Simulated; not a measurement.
# Rh3La, r2SCAN: a self-consistent calculation at fixed positions

Program: an electronic-structure code (development build), plane waves with its own PAW datasets. The cell is a crystal's, with a point defect. It was generated, and needn't be a real material.

## Input

Lengths are in Å, energies in eV and positions fractional. Keys for the starting density, mixing and convergence are left out.

```yaml
crystal:
  lattice:
    - [4.498698, 0.051031, 0.134477]
    - [0.051031, 4.544541, -0.003584]
    - [0.134477, -0.003584, 4.51666]
  atoms:
    - { symbol: Rh, position: [0.974308, 0.487122, 0.521809] }
    - { symbol: Rh, position: [0.461867, 0.008269, 0.508902] }
    - { symbol: Rh, position: [0.525836, 0.48874, 0.984629] }
    - { symbol: La, position: [0.976679, 0.02173, 0.018252] }
kpoints:
  mp_grid: { grid: [4, 4, 4], shift: [0.5, 0.5, 0.5] }
magnetization:
  spin_polarized: false
scf:
  occupations: { method: methfessel_paxton, width: 0.1032 }
  lower_state_search: "off"
hamiltonian:
  pseudopotentials: { kind: paw }
  xc: r2scan
basis:
  ecutwfc: 500
```

## Result

- Free energy: -25509.7356 eV per cell, -6377.4339 eV per atom (its zero depends on the PAW datasets)
- Energy extrapolated to zero smearing: -25509.7352 eV per cell
- Valence electrons: 62
- k-points at the start of the run: 32
- Spin: not polarised

Electrons near each atom are the smooth valence density's integral over a sphere (radii in Å: Rh 1.40, La 1.40). The spheres may overlap, only waves up to 11 Å⁻¹ are summed, and the values aren't ionic charges.

| Atom | Electrons |
|---|---|
| Rh 1 | 15.93 |
| Rh 2 | 15.92 |
| Rh 3 | 15.94 |
| La 4 | 8.20 |

Long-wave Fourier components of the smooth valence density, as its integral over the cell times exp(-iG·r), in electrons:

| h k l | d, Å | Re | Im |
|---|---|---|---|
| 0 1 0 | 4.544 | -7.06 | -3.76 |
| 0 0 1 | 4.511 | -7.03 | 3.21 |
| 1 0 0 | 4.492 | -6.76 | 2.16 |
| 1 0 1 | 3.282 | -7.07 | 2.76 |
| 1 1 0 | 3.231 | -6.39 | -5.88 |
| 0 1 -1 | 3.205 | -7.15 | 2.60 |
| 0 1 1 | 3.197 | -6.81 | -2.41 |
| 1 -1 0 | 3.159 | -6.83 | -5.51 |
| 1 0 -1 | 3.092 | -6.59 | 3.90 |
| 1 1 1 | 2.679 | 32.0 | 2.00 |
| 1 -1 1 | 2.642 | 31.2 | 0.89 |
| 1 1 -1 | 2.577 | 29.6 | 4.30 |
| 1 -1 -1 | 2.536 | 28.7 | 3.19 |
| 0 2 0 | 2.272 | 25.8 | 0.99 |

This state isn't known to be the ground state.
